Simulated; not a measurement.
# Y2Ru4Ge4, PBEsol: a self-consistent calculation at fixed positions

Program: an electronic-structure code (development build), plane waves with its own PAW datasets. The cell matches entry 1538035 of the Crystallography Open Database, at 0.980 times its volume per atom.

## Input

Lengths are in Å, energies in eV and positions fractional. Keys for the starting density, mixing and convergence are left out.

```yaml
crystal:
  lattice:
    - [0.0, 4.196841, 0.0]
    - [4.196841, 0.0, 0.0]
    - [4.196842, 4.196842, -9.771438]
  atoms:
    - { symbol: "Y", position: [0.0, 0.0, 0.0] }
    - { symbol: "Y", position: [0.0, 0.0, 0.5] }
    - { symbol: Ru, position: [0.75, 0.25, 0.25] }
    - { symbol: Ru, position: [0.75, 0.25, 0.75] }
    - { symbol: Ru, position: [0.25, 0.75, 0.25] }
    - { symbol: Ru, position: [0.25, 0.75, 0.75] }
    - { symbol: Ge, position: [0.371, 0.371, 0.129] }
    - { symbol: Ge, position: [0.371, 0.371, 0.629] }
    - { symbol: Ge, position: [0.629, 0.629, 0.371] }
    - { symbol: Ge, position: [0.629, 0.629, 0.871] }
kpoints:
  mp_grid: { grid: [5, 5, 2], shift: [0.0, 0.0, 0.0] }
magnetization:
  spin_polarized: true
  magnetic_field: -2.31
scf:
  occupations: { method: fermi_dirac }
hamiltonian:
  pseudopotentials: { kind: paw }
  xc: pbesol
basis:
  ecutwfc: 420
```

## Result

- Free energy: -47876.9210 eV per cell, -4787.6921 eV per atom (its zero depends on the PAW datasets)
- Energy extrapolated to zero smearing: -47876.8399 eV per cell
- Valence electrons: 142
- k-points at the start of the run: 18
- Spin: collinear, with every site's spin moment under 0.01 μB

Electrons near each atom are the smooth valence density's integral over a sphere (radii in Å: Y 1.40, Ru 1.40, Ge 1.40). The spheres may overlap, only waves up to 11 Å⁻¹ are summed, and the values aren't ionic charges.

| Atom | Electrons |
|---|---|
| Y 1 | 8.84 |
| Y 2 | 8.84 |
| Ru 3 | 15.47 |
| Ru 4 | 15.47 |
| Ru 5 | 15.47 |
| Ru 6 | 15.47 |
| Ge 7 | 13.61 |
| Ge 8 | 13.61 |
| Ge 9 | 13.61 |
| Ge 10 | 13.61 |

Long-wave Fourier components of the smooth valence density, as its integral over the cell times exp(-iG·r), in electrons:

| h k l | d, Å | Re | Im |
|---|---|---|---|
| 0 0 2 | 4.886 | -39.1 | 0.00 |
| 1 0 0 | 3.856 | -16.8 | 0.00 |
| 0 1 0 | 3.856 | -16.8 | 0.00 |
| 1 0 2 | 3.856 | -16.8 | 0.00 |
| 0 1 2 | 3.856 | -16.8 | 0.00 |
| 1 1 2 | 2.968 | 10.4 | 0.00 |
| 1 -1 0 | 2.968 | 10.4 | 0.00 |
| 0 1 -2 | 2.573 | 35.3 | 0.00 |
| 1 0 -2 | 2.573 | 35.3 | 0.00 |
| 0 1 4 | 2.573 | 35.3 | 0.00 |
| 1 0 4 | 2.573 | 35.3 | 0.00 |
| 1 1 0 | 2.536 | 39.0 | 0.00 |
| 1 -1 2 | 2.536 | 39.0 | 0.00 |
| 1 -1 -2 | 2.536 | 39.0 | 0.00 |

This state isn't known to be the ground state.
